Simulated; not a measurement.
# AuSi2, a composed functional: a self-consistent calculation at fixed positions

Program: an electronic-structure code (development build), plane waves with its own PAW datasets. The cell is a known structure type with other elements put in, then strained and with its atoms displaced. It was generated, and needn't be a real material.

## Input

Lengths are in Å, energies in eV and positions fractional. Keys for the starting density, mixing and convergence are left out.

```yaml
crystal:
  lattice:
    - [0.025979, 2.972762, 2.973526]
    - [2.972659, 0.01435, 2.985156]
    - [2.969138, 2.980871, 0.017871]
  atoms:
    - { symbol: Au, position: [0.015107, 0.997639, 0.985593] }
    - { symbol: Si, position: [0.25088, 0.248874, 0.250208] }
    - { symbol: Si, position: [0.758939, 0.746532, 0.733267] }
kpoints:
  mp_grid: { grid: [3, 3, 3], shift: [0, 0, 0] }
magnetization:
  spin_polarized: false
scf:
  occupations: { method: fermi_dirac }
hamiltonian:
  pseudopotentials: { kind: paw }
  xc: { exchange: pbesol, correlation: pbesol, exx: { coeff: 0.288 } }
basis:
  ecutwfc: 420
```

## Result

The hybrid ran on the mesh above. Its free energy and density were then corrected to a 5×5×5 mesh, by adding the change that a PBEsol run showed between the two meshes.

- Free energy: -14305.5991 eV per cell, -4768.5330 eV per atom (its zero depends on the PAW datasets)
- Valence electrons: 27
- k-points at the start of the run: 14
- Spin: not polarised

Electrons near each atom are the smooth valence density's integral over a sphere (radii in Å: Au 1.40, Si 1.40). The spheres may overlap, only waves up to 11 Å⁻¹ are summed, and the values aren't ionic charges.

| Atom | Electrons |
|---|---|
| Au 1 | 18.29 |
| Si 2 | 3.32 |
| Si 3 | 3.32 |

Long-wave Fourier components of the smooth valence density, as its integral over the cell times exp(-iG·r), in electrons:

| h k l | d, Å | Re | Im |
|---|---|---|---|
| 1 1 1 | 3.447 | 13.2 | 0.14 |
| 0 1 0 | 3.425 | 13.0 | 0.19 |
| 0 0 1 | 3.420 | 12.8 | 1.17 |
| 1 0 0 | 3.407 | 13.0 | -1.23 |
| 1 1 0 | 2.970 | 9.55 | -0.89 |
| 1 0 1 | 2.970 | 9.57 | -0.09 |
| 0 1 1 | 2.958 | 9.51 | 1.08 |
| 1 2 1 | 2.106 | 7.78 | 0.20 |
| 1 1 2 | 2.104 | 7.71 | 0.78 |
| 2 1 1 | 2.102 | 7.72 | -0.64 |
| 0 1 -1 | 2.098 | 7.68 | -0.58 |
| 1 -1 0 | 2.088 | 7.59 | -0.83 |
| 1 0 -1 | 2.086 | 7.47 | -1.39 |
| 2 2 1 | 1.798 | 5.60 | -0.40 |

This state isn't known to be the ground state.
